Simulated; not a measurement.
# Ce2As2, PBE +U: a self-consistent calculation at fixed positions

Program: an electronic-structure code (development build), plane waves with its own PAW datasets. The cell is a known structure type with other elements put in, at an estimated volume. It was generated, and needn't be a real material.

## Input

Lengths are in Å, energies in eV and positions fractional. Keys for the starting density, mixing and convergence are left out.

```yaml
crystal:
  lattice:
    - [6.06723905, 3.03361953, 3.03361953]
    - [3.03361953, 6.06723905, 3.03361953]
    - [3.03361953, 3.03361953, 6.06723905]
  atoms:
    - { symbol: Ce, position: [0.0, 0.0, 0.0], spin: 1.0 }
    - { symbol: Ce, position: [0.5, 0.5, 0.5], spin: -1.0 }
    - { symbol: As, position: [0.25, 0.25, 0.25] }
    - { symbol: As, position: [0.75, 0.75, 0.75] }
kpoints:
  mp_grid: { grid: [5, 5, 5], shift: [0.5, 0.5, 0.5] }
magnetization:
  spin_polarized: true
scf:
  occupations: { method: fermi_dirac }
hamiltonian:
  pseudopotentials: { kind: paw }
  xc: pbe
  hubbard:
    projectors: all-electron-ortho-atomic
    sites: [{ species: Ce, l: f, u_eff: 5.72 }]
basis:
  ecutwfc: 420
```

## Result

- Free energy: -22867.9558 eV per cell, -5716.9890 eV per atom (its zero depends on the PAW datasets)
- Energy extrapolated to zero smearing: -22867.9428 eV per cell
- Valence electrons: 54
- k-points at the start of the run: 19
- Spin: collinear
- Total spin moment of the cell: about 0.0 μB

Electrons near each atom are the smooth valence density's integral over a sphere (radii in Å: Ce 1.40, As 1.40). The spheres may overlap, only waves up to 11 Å⁻¹ are summed, and the values aren't ionic charges. The spin moments are the program's own, from other spheres that don't overlap.

| Atom | Electrons | Spin moment, μB |
|---|---|---|
| Ce 1 | 9.28 | 0.99 |
| Ce 2 | 9.28 | -0.99 |
| As 3 | 14.19 | 0.00 |
| As 4 | 14.19 | 0.00 |

Long-wave Fourier components of the smooth valence density, as its integral over the cell times exp(-iG·r), in electrons:

| h k l | d, Å | Re | Im |
|---|---|---|---|
| 2 2 2 | 3.503 | -10.8 | 0.00 |
| 0 1 1 | 3.503 | -10.8 | 0.00 |
| 1 0 1 | 3.503 | -10.8 | 0.00 |
| 1 1 0 | 3.503 | -10.8 | 0.00 |
| 1 1 2 | 3.034 | 29.7 | 0.00 |
| 1 2 1 | 3.034 | 29.7 | 0.00 |
| 2 1 1 | 3.034 | 29.7 | 0.00 |
| 2 3 3 | 2.145 | 19.4 | 0.00 |
| 3 2 3 | 2.145 | 19.4 | 0.00 |
| 3 3 2 | 2.145 | 19.4 | 0.00 |
| 0 1 -1 | 2.145 | 19.4 | 0.00 |
| 1 0 -1 | 2.145 | 19.4 | 0.00 |
| 1 -1 0 | 2.145 | 19.4 | 0.00 |
| 3 3 4 | 1.829 | -10.9 | 0.00 |

This state isn't known to be the ground state. An open f shell has many self-consistent states, and a run often ends in a higher one.
